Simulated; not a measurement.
# O4Au2In2Ge, a composed functional: a self-consistent calculation at fixed positions

Program: an electronic-structure code (development build), plane waves with its own PAW datasets. The cell is a crystal's, with a point defect. It was generated, and needn't be a real material.

## Input

Lengths are in Å, energies in eV and positions fractional. Keys for the starting density, mixing and convergence are left out.

```yaml
crystal:
  lattice:
    - [1.703712, 3.002362, -0.020488]
    - [-1.667579, 2.981501, -0.064182]
    - [0.164104, -0.183594, 12.84501]
  atoms:
    - { symbol: O, position: [0.322497, 0.348813, 0.087573] }
    - { symbol: O, position: [0.668053, 0.643362, 0.580677] }
    - { symbol: O, position: [0.315674, 0.336126, 0.417848] }
    - { symbol: O, position: [0.621076, 0.714589, 0.915433] }
    - { symbol: Au, position: [0.350515, 0.337669, 0.254096] }
    - { symbol: Au, position: [0.710169, 0.636676, 0.740447] }
    - { symbol: In, position: [0.980967, 0.997936, 0.99851] }
    - { symbol: In, position: [0.925068, 0.056779, 0.499928] }
    - { symbol: Ge, position: [0.315272, 0.346389, 0.635535] }
kpoints:
  mp_grid: { grid: [6, 6, 2], shift: [0.5, 0.5, 0.5] }
magnetization:
  spin_polarized: false
scf:
  occupations: { method: methfessel_paxton, width: 0.1525 }
  lower_state_search: "off"
hamiltonian:
  pseudopotentials: { kind: paw }
  xc: { exchange: r2scan, correlation: pbesol }
basis:
  ecutwfc: 500
```

## Result

- Free energy: -44176.1256 eV per cell, -4908.4584 eV per atom (its zero depends on the PAW datasets)
- Energy extrapolated to zero smearing: -44176.1269 eV per cell
- Valence electrons: 102
- k-points at the start of the run: 36
- Spin: not polarised

Electrons near each atom are the smooth valence density's integral over a sphere (radii in Å: O 0.95, Au 1.40, In 1.40, Ge 1.40). The spheres may overlap, only waves up to 11 Å⁻¹ are summed, and the values aren't ionic charges.

| Atom | Electrons |
|---|---|
| O 1 | 5.65 |
| O 2 | 5.95 |
| O 3 | 5.71 |
| O 4 | 5.66 |
| Au 5 | 17.74 |
| Au 6 | 18.23 |
| In 7 | 11.37 |
| In 8 | 11.87 |
| Ge 9 | 13.91 |

Long-wave Fourier components of the smooth valence density, as its integral over the cell times exp(-iG·r), in electrons:

| h k l | d, Å | Re | Im |
|---|---|---|---|
| 0 0 1 | 12.838 | -10.7 | 10.1 |
| 0 0 2 | 6.419 | -1.88 | -13.5 |
| 0 0 3 | 4.279 | 12.3 | 6.78 |
| 0 0 4 | 3.209 | 21.4 | 4.76 |
| 1 1 0 | 2.991 | -10.0 | 10.9 |
| 1 0 0 | 2.952 | -8.65 | -3.83 |
| 1 1 -1 | 2.932 | -17.8 | 0.98 |
| 0 1 0 | 2.920 | -13.2 | -11.1 |
| 1 1 1 | 2.895 | 24.9 | -9.92 |
| 1 0 1 | 2.883 | -18.3 | 2.69 |
| 1 0 -1 | 2.872 | 23.4 | 1.94 |
| 0 1 -1 | 2.870 | 25.5 | 13.2 |
| 0 1 1 | 2.825 | -13.5 | 3.63 |
| 1 1 -2 | 2.741 | 14.1 | -5.42 |

This state isn't known to be the ground state.
